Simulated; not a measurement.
# Mg2Pb2Li4, r2SCAN: a self-consistent calculation at fixed positions

Program: an electronic-structure code (development build), plane waves with its own PAW datasets. The cell is a known structure type with other elements put in, at an estimated volume, with no exact symmetry. It was generated, and needn't be a real material.

## Input

Lengths are in Å, energies in eV and positions fractional. Keys for the starting density, mixing and convergence are left out.

```yaml
crystal:
  lattice:
    - [-3.42451059, 0.00603822, 3.43398089]
    - [3.41442162, -0.00669229, 3.42389191]
    - [-0.01273051, 6.85012107, -0.00065305]
  atoms:
    - { symbol: Mg, position: [0.980858, 0.9749, 0.997236] }
    - { symbol: Mg, position: [0.475231, 0.477501, 0.471657] }
    - { symbol: Pb, position: [0.964159, 0.988972, 0.479753] }
    - { symbol: Pb, position: [0.461043, 0.51772, 0.031039] }
    - { symbol: Li, position: [0.923542, 0.553841, 0.230454] }
    - { symbol: Li, position: [0.508993, 0.878847, 0.714872] }
    - { symbol: Li, position: [0.034173, 0.582395, 0.697127] }
    - { symbol: Li, position: [0.531123, 0.999205, 0.246955] }
kpoints:
  mp_grid: { grid: [4, 4, 3], shift: [0.0, 0.5, 0.0] }
magnetization:
  spin_polarized: false
scf:
  occupations: { method: fermi_dirac }
  lower_state_search: "off"
hamiltonian:
  pseudopotentials: { kind: paw }
  xc: r2scan
basis:
  ecutwfc: 500
```

## Result

- Free energy: -28516.2586 eV per cell, -3564.5323 eV per atom (its zero depends on the PAW datasets)
- Energy extrapolated to zero smearing: -28516.2293 eV per cell
- Valence electrons: 60
- k-points at the start of the run: 24
- Spin: not polarised

Electrons near each atom are the smooth valence density's integral over a sphere (radii in Å: Mg 1.40, Pb 1.40, Li 1.40). The spheres may overlap, only waves up to 11 Å⁻¹ are summed, and the values aren't ionic charges.

| Atom | Electrons |
|---|---|
| Mg 1 | 8.77 |
| Mg 2 | 8.85 |
| Pb 3 | 12.18 |
| Pb 4 | 12.15 |
| Li 5 | 2.86 |
| Li 6 | 2.72 |
| Li 7 | 2.79 |
| Li 8 | 2.82 |

Long-wave Fourier components of the smooth valence density, as the integral over the cell of the density times exp(-iG·r), in electrons:

| h k l | d, Å | Re | Im |
|---|---|---|---|
| 0 0 1 | 6.850 | -1.05 | -5.59 |
| 1 0 0 | 4.850 | -0.20 | 0.70 |
| 0 1 0 | 4.835 | -0.20 | 5.72 |
| 1 0 1 | 3.963 | -1.66 | 0.23 |
| 0 1 -1 | 3.955 | -1.65 | 0.38 |
| 1 0 -1 | 3.954 | -4.33 | -4.23 |
| 0 1 1 | 3.945 | -4.96 | 3.87 |
| 1 1 0 | 3.429 | 24.1 | 8.02 |
| 0 0 2 | 3.425 | 23.3 | -0.89 |
| 1 -1 0 | 3.419 | 24.8 | 3.91 |
| 1 1 -1 | 3.067 | -0.11 | 1.05 |
| 1 1 1 | 3.066 | 1.69 | -3.94 |
| 1 -1 1 | 3.064 | -0.78 | -2.54 |
| 1 -1 -1 | 3.055 | 1.39 | 4.08 |

This state isn't known to be the ground state.
